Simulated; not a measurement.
# As2Lu2, r2SCAN0: a self-consistent calculation at fixed positions

Program: an electronic-structure code (development build), plane waves with its own PAW datasets. The cell is a known structure type with other elements put in, then strained and with its atoms displaced. It was generated, and needn't be a real material.

## Input

Lengths are in Å, energies in eV and positions fractional. Keys for the starting density, mixing and convergence are left out.

```yaml
crystal:
  lattice:
    - [0.101688, 3.581237, 3.568645]
    - [3.718791, -0.058142, 3.728476]
    - [3.717724, 3.740001, -0.057075]
  atoms:
    - { symbol: As, position: [0.552087, 0.464888, 0.495381] }
    - { symbol: As, position: [0.826294, 0.760195, 0.731326] }
    - { symbol: Lu, position: [0.014777, 0.985189, 0.031817] }
    - { symbol: Lu, position: [0.241951, 0.263932, 0.218521] }
kpoints:
  mp_grid: { grid: [3, 3, 3], shift: [0, 0, 0] }
magnetization:
  spin_polarized: false
scf:
  occupations: { method: methfessel_paxton, width: 0.0147 }
hamiltonian:
  pseudopotentials: { kind: paw }
  xc: r2scan0
basis:
  ecutwfc: 500
```

## Result

The hybrid ran on the mesh above. Its free energy and density were then corrected to a 5×4×4 mesh, by adding the change that an r2SCAN run showed between the two meshes.

- Free energy: -39205.6018 eV per cell, -9801.4004 eV per atom (its zero depends on the PAW datasets)
- Valence electrons: 80
- k-points at the start of the run: 14
- Spin: not polarised

Electrons near each atom are the smooth valence density's integral over a sphere (radii in Å: As 1.40, Lu 1.40). The spheres may overlap, only waves up to 11 Å⁻¹ are summed, and the values aren't ionic charges.

| Atom | Electrons |
|---|---|
| As 1 | 13.88 |
| As 2 | 13.86 |
| Lu 3 | 22.78 |
| Lu 4 | 22.81 |

Long-wave Fourier components of the smooth valence density, as its integral over the cell times exp(-iG·r), in electrons:

| h k l | d, Å | Re | Im |
|---|---|---|---|
| 0 1 0 | 4.329 | 7.21 | -8.75 |
| 0 0 1 | 4.327 | 10.2 | -12.2 |
| 1 1 1 | 4.240 | -0.67 | 5.76 |
| 1 0 0 | 4.085 | 15.0 | -7.14 |
| 1 0 1 | 3.684 | 0.00 | -9.53 |
| 1 1 0 | 3.671 | 1.57 | 5.34 |
| 0 1 1 | 3.665 | -0.33 | -1.92 |
| 0 1 -1 | 2.681 | 48.9 | 0.20 |
| 1 1 2 | 2.636 | 47.1 | -3.78 |
| 1 2 1 | 2.632 | 48.5 | -3.50 |
| 1 -1 0 | 2.562 | 46.3 | -9.01 |
| 1 0 -1 | 2.557 | 46.3 | -8.70 |
| 2 1 1 | 2.526 | 43.1 | -11.6 |
| 1 0 2 | 2.269 | -3.25 | 0.54 |

This state isn't known to be the ground state.
